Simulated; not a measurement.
# CuAl15As16, PBE +U: a self-consistent calculation at fixed positions

Program: an electronic-structure code (development build), plane waves with its own PAW datasets. The cell is a crystal's, with a point defect. It was generated, and needn't be a real material.

## Input

Lengths are in Å, energies in eV and positions fractional. Keys for the starting density, mixing and convergence are left out.

```yaml
crystal:
  lattice:
    - [-5.7417488, 5.7417488, 5.7417488]
    - [5.7417488, -5.7417488, 5.7417488]
    - [5.7417488, 5.7417488, -5.7417488]
  atoms:
    - { symbol: Cu, position: [0.0, 0.0, 0.0], spin: 2.0 }
    - { symbol: Al, position: [0.0, 0.25, 0.75] }
    - { symbol: Al, position: [0.0, 0.5, 0.5] }
    - { symbol: Al, position: [0.0, 0.75, 0.25] }
    - { symbol: Al, position: [0.25, 0.0, 0.75] }
    - { symbol: Al, position: [0.25, 0.25, 0.5] }
    - { symbol: Al, position: [0.25, 0.5, 0.25] }
    - { symbol: Al, position: [0.25, 0.75, 0.0] }
    - { symbol: Al, position: [0.5, 0.0, 0.5] }
    - { symbol: Al, position: [0.5, 0.25, 0.25] }
    - { symbol: Al, position: [0.5, 0.5, 0.0] }
    - { symbol: Al, position: [0.5, 0.75, 0.75] }
    - { symbol: Al, position: [0.75, 0.0, 0.25] }
    - { symbol: Al, position: [0.75, 0.25, 0.0] }
    - { symbol: Al, position: [0.75, 0.5, 0.75] }
    - { symbol: Al, position: [0.75, 0.75, 0.5] }
    - { symbol: As, position: [0.259506016, 0.259506016, 0.259506016] }
    - { symbol: As, position: [0.25, 0.5, 0.0] }
    - { symbol: As, position: [0.25, 0.75, 0.75] }
    - { symbol: As, position: [0.25, 0.0, 0.5] }
    - { symbol: As, position: [0.5, 0.25, 0.0] }
    - { symbol: As, position: [0.5, 0.5, 0.75] }
    - { symbol: As, position: [0.5, 0.75, 0.5] }
    - { symbol: As, position: [0.5, 0.0, 0.25] }
    - { symbol: As, position: [0.75, 0.25, 0.75] }
    - { symbol: As, position: [0.75, 0.5, 0.5] }
    - { symbol: As, position: [0.75, 0.75, 0.25] }
    - { symbol: As, position: [0.740493984, 0.0, 0.0] }
    - { symbol: As, position: [0.0, 0.25, 0.5] }
    - { symbol: As, position: [0.0, 0.5, 0.25] }
    - { symbol: As, position: [0.0, 0.740493984, 0.0] }
    - { symbol: As, position: [0.0, 0.0, 0.740493984] }
kpoints:
  mp_grid: { grid: [3, 3, 3], shift: [0.5, 0.5, 0.5] }
magnetization:
  spin_polarized: true
scf:
  occupations: { method: fermi_dirac }
hamiltonian:
  pseudopotentials: { kind: paw }
  xc: pbe
  hubbard:
    projectors: all-electron-ortho-atomic
    sites: [{ species: Cu, l: d, u_eff: 6.08 }]
basis:
  ecutwfc: 420
```

## Result

- Free energy: -92398.3171 eV per cell, -2887.4474 eV per atom (its zero depends on the PAW datasets)
- Energy extrapolated to zero smearing: -92398.1823 eV per cell
- Valence electrons: 304
- k-points at the start of the run: 4
- Spin: collinear, with every site's spin moment under 0.01 μB

Electrons near each atom are the smooth valence density's integral over a sphere (radii in Å: Cu 1.40, Al 1.40, As 1.40). The spheres may overlap, only waves up to 11 Å⁻¹ are summed, and the values aren't ionic charges.

| Atom | Electrons |
|---|---|
| Cu 1 | 18.36 |
| Al 2 | 2.13 |
| Al 3 | 2.13 |
| Al 4 | 2.13 |
| Al 5 | 2.13 |
| Al 6 | 2.13 |
| Al 7 | 2.13 |
| Al 8 | 2.13 |
| Al 9 | 2.13 |
| Al 10 | 2.13 |
| Al 11 | 2.13 |
| Al 12 | 2.13 |
| Al 13 | 2.13 |
| Al 14 | 2.13 |
| Al 15 | 2.13 |
| Al 16 | 2.13 |
| As 17 | 14.20 |
| As 18 | 14.26 |
| As 19 | 14.26 |
| As 20 | 14.26 |
| As 21 | 14.26 |
| As 22 | 14.26 |
| As 23 | 14.26 |
| As 24 | 14.26 |
| As 25 | 14.26 |
| As 26 | 14.26 |
| As 27 | 14.26 |
| As 28 | 14.20 |
| As 29 | 14.26 |
| As 30 | 14.26 |
| As 31 | 14.20 |
| As 32 | 14.20 |

Eigenvalues of the Hubbard occupation matrices (spin up; spin down):

- Cu 1 3d: 0.98 0.98 0.98 0.99 0.99; 0.98 0.98 0.98 0.99 0.99

Long-wave Fourier components of the smooth valence density, as its integral over the cell times exp(-iG·r), in electrons:

| h k l | d, Å | Re | Im |
|---|---|---|---|
| 1 0 -1 | 8.120 | 14.2 | 0.00 |
| 1 -1 0 | 8.120 | 14.2 | 0.00 |
| 0 0 1 | 8.120 | 14.2 | 0.00 |
| 0 1 0 | 8.120 | 14.2 | 0.00 |
| 0 1 -1 | 8.120 | 14.2 | 0.00 |
| 1 0 0 | 8.120 | 14.2 | 0.00 |
| 1 1 -1 | 5.742 | 12.5 | 0.00 |
| 1 -1 1 | 5.742 | 12.5 | 0.00 |
| 1 -1 -1 | 5.742 | 12.5 | 0.00 |
| 0 1 1 | 4.688 | 14.0 | 1.46 |
| 0 1 -2 | 4.688 | 14.0 | 1.46 |
| 0 2 -1 | 4.688 | 14.0 | -1.46 |
| 1 0 -2 | 4.688 | 14.0 | 1.46 |
| 1 1 0 | 4.688 | 14.0 | 1.46 |

This state isn't known to be the ground state.
